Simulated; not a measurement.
# Ho2NO3Al, r2SCAN: a self-consistent calculation at fixed positions

Program: an electronic-structure code (development build), plane waves with its own PAW datasets. The cell is a known structure type with other elements put in, then strained and with its atoms displaced. It was generated, and needn't be a real material.

## Input

Lengths are in Å, energies in eV and positions fractional. Keys for the starting density, mixing and convergence are left out.

```yaml
crystal:
  lattice:
    - [-0.00897, 3.512284, -0.013527]
    - [3.507822, -0.00897, 0.044337]
    - [1.674445, 1.774533, -5.999853]
  atoms:
    - { symbol: Ho, position: [0.664603, 0.651776, 0.699419] }
    - { symbol: "N", position: [0.160184, 0.159635, 0.672024] }
    - { symbol: O, position: [0.502586, 0.009937, 0.980379] }
    - { symbol: O, position: [0.007814, 0.515034, 0.980086] }
    - { symbol: Al, position: [0.98535, 0.002223, 0.99242] }
    - { symbol: O, position: [0.83651, 0.832381, 0.336352] }
    - { symbol: Ho, position: [0.362896, 0.360412, 0.269626] }
kpoints:
  mp_grid: { grid: [5, 5, 3], shift: [0.5, 0.0, 0.0] }
magnetization:
  spin_polarized: false
scf:
  occupations: { method: fermi_dirac }
  lower_state_search: standard
hamiltonian:
  pseudopotentials: { kind: paw }
  xc: r2scan
basis:
  ecutwfc: 500
```

## Result

- Free energy: -25298.5178 eV per cell, -3614.0740 eV per atom (its zero depends on the PAW datasets)
- Energy extrapolated to zero smearing: -25298.1899 eV per cell
- Valence electrons: 68
- k-points at the start of the run: 38
- Spin: not polarised

Electrons near each atom are the smooth valence density's integral over a sphere (radii in Å: Ho 1.40, N 1.02, O 0.95, Al 1.40). The spheres may overlap, only waves up to 11 Å⁻¹ are summed, and the values aren't ionic charges.

| Atom | Electrons |
|---|---|
| Ho 1 | 19.06 |
| N 2 | 4.92 |
| O 3 | 5.99 |
| O 4 | 5.99 |
| Al 5 | 5.33 |
| O 6 | 5.76 |
| Ho 7 | 18.97 |

Long-wave Fourier components of the smooth valence density, as its integral over the cell times exp(-iG·r), in electrons:

| h k l | d, Å | Re | Im |
|---|---|---|---|
| 0 0 1 | 6.014 | 0.07 | 0.08 |
| 0 1 0 | 3.390 | -12.5 | 1.74 |
| 1 0 1 | 3.378 | -14.5 | -1.12 |
| 1 0 0 | 3.365 | -11.6 | 2.21 |
| 0 1 1 | 3.344 | -13.6 | -1.74 |
| 0 0 2 | 3.007 | -18.7 | -1.39 |
| 0 1 -1 | 2.673 | 15.3 | -3.29 |
| 1 0 2 | 2.652 | 14.4 | 2.61 |
| 1 0 -1 | 2.632 | 15.2 | -4.49 |
| 0 1 2 | 2.607 | 14.4 | 3.74 |
| 1 -1 0 | 2.488 | 22.5 | -1.58 |
| 1 1 1 | 2.475 | 22.4 | -0.68 |
| 1 -1 1 | 2.318 | -14.6 | -2.22 |
| 1 1 0 | 2.299 | -16.4 | 2.43 |

This state isn't known to be the ground state.
